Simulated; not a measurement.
# Bi2O2Br2, r2SCAN: a self-consistent calculation at fixed positions

Program: an electronic-structure code (development build), plane waves with its own PAW datasets. The cell is a known structure type with other elements put in, at an estimated volume. It was generated, and needn't be a real material.

## Input

Lengths are in Å, energies in eV and positions fractional. Keys for the starting density, mixing and convergence are left out.

```yaml
crystal:
  lattice:
    - [3.964111, 0.0, 0.0]
    - [0.0, 3.964111, 0.0]
    - [0.0, 0.0, 8.729844]
  atoms:
    - { symbol: Bi, position: [0.0, 0.5, 0.135] }
    - { symbol: Bi, position: [0.5, 0.0, 0.865] }
    - { symbol: O, position: [0.0, 0.0, 0.0] }
    - { symbol: O, position: [0.5, 0.5, 0.0] }
    - { symbol: Br, position: [0.0, 0.5, 0.66] }
    - { symbol: Br, position: [0.5, 0.0, 0.34] }
kpoints:
  mp_grid: { grid: [5, 5, 2], shift: [0.0, 0.0, 0.5] }
magnetization:
  spin_polarized: false
scf:
  occupations: { method: fermi_dirac }
  lower_state_search: "off"
hamiltonian:
  pseudopotentials: { kind: paw }
  xc: r2scan
basis:
  ecutwfc: 500
```

## Result

- Free energy: -31547.0415 eV per cell, -5257.8402 eV per atom (its zero depends on the PAW datasets)
- Energy extrapolated to zero smearing: -31547.0415 eV per cell
- Valence electrons: 56
- k-points at the start of the run: 6
- Spin: not polarised

Electrons near each atom are the smooth valence density's integral over a sphere (radii in Å: Bi 1.40, O 0.95, Br 1.40). The spheres may overlap, only waves up to 11 Å⁻¹ are summed, and the values aren't ionic charges.

| Atom | Electrons |
|---|---|
| Bi 1 | 12.57 |
| Bi 2 | 12.57 |
| O 3 | 5.71 |
| O 4 | 5.71 |
| Br 5 | 6.04 |
| Br 6 | 6.04 |

Long-wave Fourier components of the smooth valence density, as its integral over the cell times exp(-iG·r), in electrons:

| h k l | d, Å | Re | Im |
|---|---|---|---|
| 0 0 1 | 8.730 | 22.7 | 0.00 |
| 0 0 2 | 4.365 | 3.88 | 0.00 |
| 0 1 1 | 3.609 | 0.00 | 7.32 |
| 0 1 -1 | 3.609 | 0.00 | -7.32 |
| 1 0 1 | 3.609 | 0.00 | -7.32 |
| 1 0 -1 | 3.609 | 0.00 | 7.32 |
| 0 1 2 | 2.934 | 0.00 | 20.1 |
| 0 1 -2 | 2.934 | 0.00 | -20.1 |
| 1 0 2 | 2.934 | 0.00 | -20.1 |
| 1 0 -2 | 2.934 | 0.00 | 20.1 |
| 0 0 3 | 2.910 | 1.55 | 0.00 |
| 1 1 0 | 2.803 | -10.9 | 0.00 |
| 1 -1 0 | 2.803 | -10.9 | 0.00 |
| 1 1 1 | 2.669 | 1.59 | 0.00 |

This state isn't known to be the ground state.
